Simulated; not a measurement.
# Be4K2F12V2, a composed functional: a self-consistent calculation at fixed positions

Program: an electronic-structure code (development build), plane waves with its own PAW datasets. The cell is a known structure type with other elements put in, then strained and with its atoms displaced. It was generated, and needn't be a real material.

## Input

Lengths are in Å, energies in eV and positions fractional. Keys for the starting density, mixing and convergence are left out.

```yaml
crystal:
  lattice:
    - [-3.994603, 7.692535, 3.788712]
    - [3.758938, -0.134447, 3.821941]
    - [3.668131, 3.704851, -0.043639]
  atoms:
    - { symbol: Be, position: [0.122354, 0.364359, 0.255941] }
    - { symbol: Be, position: [0.624677, 0.871197, 0.260657] }
    - { symbol: Be, position: [0.371263, 0.125562, 0.755164] }
    - { symbol: Be, position: [0.871041, 0.62622, 0.749289] }
    - { symbol: K, position: [0.251636, 0.747225, 0.506715] }
    - { symbol: K, position: [0.743587, 0.243848, 0.504796] }
    - { symbol: F, position: [0.385943, 0.613391, 0.226432] }
    - { symbol: F, position: [0.89405, 0.106013, 0.217087] }
    - { symbol: F, position: [0.106324, 0.88914, 0.224949] }
    - { symbol: F, position: [0.605313, 0.390307, 0.227463] }
    - { symbol: F, position: [0.110167, 0.875327, 0.788928] }
    - { symbol: F, position: [0.612091, 0.389764, 0.775564] }
    - { symbol: F, position: [0.389662, 0.60944, 0.779984] }
    - { symbol: F, position: [0.887665, 0.098867, 0.777996] }
    - { symbol: F, position: [0.110839, 0.338989, 0.779009] }
    - { symbol: F, position: [0.611949, 0.83791, 0.767193] }
    - { symbol: F, position: [0.386486, 0.167768, 0.232763] }
    - { symbol: F, position: [0.890689, 0.678528, 0.221091] }
    - { symbol: V, position: [0.997808, 0.004319, 0.99425], spin: 2.0 }
    - { symbol: V, position: [0.497118, 0.506685, 0.998735], spin: 2.0 }
kpoints:
  mp_grid: { grid: [2, 4, 4], shift: [0.5, 0.5, 0.0] }
magnetization:
  spin_polarized: true
scf:
  occupations: { method: cold, width: 0.1398 }
hamiltonian:
  pseudopotentials: { kind: paw }
  xc: { exchange: slater, correlation: vwn5 }
basis:
  ecutwfc: 420
```

## Result

- Free energy: -18583.1530 eV per cell, -929.1576 eV per atom (its zero depends on the PAW datasets)
- Energy extrapolated to zero smearing: -18583.1674 eV per cell
- Valence electrons: 136
- k-points at the start of the run: 16
- Spin: collinear
- Total spin moment of the cell: about 0.0 μB

Electrons near each atom are the smooth valence density's integral over a sphere (radii in Å: Be 1.31, K 1.40, F 0.96, V 1.40). The spheres may overlap, only waves up to 11 Å⁻¹ are summed, and the values aren't ionic charges. The spin moments are the program's own, from other spheres that don't overlap.

| Atom | Electrons | Spin moment, μB |
|---|---|---|
| Be 1 | 1.09 | -0.01 |
| Be 2 | 1.10 | -0.02 |
| Be 3 | 1.10 | -0.03 |
| Be 4 | 1.09 | -0.01 |
| K 5 | 8.67 | 0.00 |
| K 6 | 8.61 | 0.00 |
| F 7 | 6.83 | 0.00 |
| F 8 | 6.88 | 0.00 |
| F 9 | 6.81 | 0.00 |
| F 10 | 6.82 | 0.00 |
| F 11 | 6.83 | 0.00 |
| F 12 | 6.81 | 0.00 |
| F 13 | 6.85 | 0.00 |
| F 14 | 6.84 | 0.00 |
| F 15 | 6.80 | 0.00 |
| F 16 | 6.81 | 0.00 |
| F 17 | 6.79 | 0.00 |
| F 18 | 6.83 | 0.00 |
| V 19 | 17.58 | -0.04 |
| V 20 | 16.98 | 0.12 |

Long-wave Fourier components of the smooth valence density, as its integral over the cell times exp(-iG·r), in electrons:

| h k l | d, Å | Re | Im |
|---|---|---|---|
| 1 0 0 | 8.923 | -0.07 | -0.33 |
| 0 1 0 | 4.649 | 0.55 | 1.37 |
| 1 0 1 | 4.542 | 1.10 | -0.31 |
| 1 -1 0 | 4.487 | 20.7 | 1.16 |
| 0 1 1 | 4.474 | -0.27 | 0.13 |
| 2 0 0 | 4.462 | 20.6 | 0.30 |
| 0 0 1 | 4.345 | 19.1 | 0.77 |
| 1 1 1 | 4.279 | 19.9 | -0.10 |
| 1 1 0 | 3.835 | 53.8 | 2.28 |
| 2 0 1 | 3.804 | 53.8 | 0.04 |
| 1 -1 -1 | 3.768 | 53.5 | 2.27 |
| 2 -1 0 | 3.576 | 0.99 | 0.74 |
| 1 0 -1 | 3.479 | 2.24 | -0.28 |
| 2 1 1 | 3.442 | 0.07 | 0.51 |

This state isn't known to be the ground state.
